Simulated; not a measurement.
# CsBAg5S2, r2SCAN: a self-consistent calculation at fixed positions

Program: an electronic-structure code (development build), plane waves with its own PAW datasets. The cell is a known structure type with other elements put in, at an estimated volume. It was generated, and needn't be a real material.

## Input

Lengths are in Å, energies in eV and positions fractional. Keys for the starting density, mixing and convergence are left out.

```yaml
crystal:
  lattice:
    - [4.092186, 0.0, 0.0]
    - [0.0, 4.092186, 0.0]
    - [0.0, 0.0, 10.665284]
  atoms:
    - { symbol: Cs, position: [0.5, 0.5, 0.5] }
    - { symbol: B, position: [0.5, 0.5, 0.0] }
    - { symbol: Ag, position: [0.0, 0.0, 0.0] }
    - { symbol: Ag, position: [0.0, 0.5, 0.19644] }
    - { symbol: Ag, position: [0.5, 0.0, 0.19644] }
    - { symbol: Ag, position: [0.0, 0.5, 0.80356] }
    - { symbol: Ag, position: [0.5, 0.0, 0.80356] }
    - { symbol: S, position: [0.0, 0.0, 0.31865] }
    - { symbol: S, position: [0.0, 0.0, 0.68135] }
kpoints:
  mp_grid: { grid: [5, 5, 2], shift: [0.0, 0.0, 0.5] }
magnetization:
  spin_polarized: false
scf:
  occupations: { method: fermi_dirac, width: 0.0163 }
  lower_state_search: "off"
hamiltonian:
  pseudopotentials: { kind: paw }
  xc: r2scan
basis:
  ecutwfc: 500
```

## Result

- Free energy: -45672.3061 eV per cell, -5074.7007 eV per atom (its zero depends on the PAW datasets)
- Energy extrapolated to zero smearing: -45672.3023 eV per cell
- Valence electrons: 119
- k-points at the start of the run: 6
- Spin: not polarised

Electrons near each atom are the smooth valence density's integral over a sphere (radii in Å: Cs 1.40, B 1.15, Ag 1.40, S 1.32). The spheres may overlap, only waves up to 11 Å⁻¹ are summed, and the values aren't ionic charges.

| Atom | Electrons |
|---|---|
| Cs 1 | 6.72 |
| B 2 | 2.05 |
| Ag 3 | 17.99 |
| Ag 4 | 18.19 |
| Ag 5 | 18.19 |
| Ag 6 | 18.19 |
| Ag 7 | 18.19 |
| S 8 | 5.52 |
| S 9 | 5.52 |

Long-wave Fourier components of the smooth valence density, as its integral over the cell times exp(-iG·r), in electrons:

| h k l | d, Å | Re | Im |
|---|---|---|---|
| 0 0 1 | 10.665 | 32.5 | 0.00 |
| 0 0 2 | 5.333 | -32.7 | 0.00 |
| 0 1 0 | 4.092 | 16.2 | 0.00 |
| 1 0 0 | 4.092 | 16.2 | 0.00 |
| 0 1 1 | 3.821 | 14.1 | 0.00 |
| 0 1 -1 | 3.821 | 14.1 | 0.00 |
| 1 0 1 | 3.821 | 14.1 | 0.00 |
| 1 0 -1 | 3.821 | 14.1 | 0.00 |
| 0 0 3 | 3.555 | -29.4 | 0.00 |
| 0 1 2 | 3.247 | 4.66 | 0.00 |
| 0 1 -2 | 3.247 | 4.66 | 0.00 |
| 1 0 2 | 3.247 | 4.66 | 0.00 |
| 1 0 -2 | 3.247 | 4.66 | 0.00 |
| 1 1 0 | 2.894 | -28.0 | 0.00 |

This state isn't known to be the ground state.
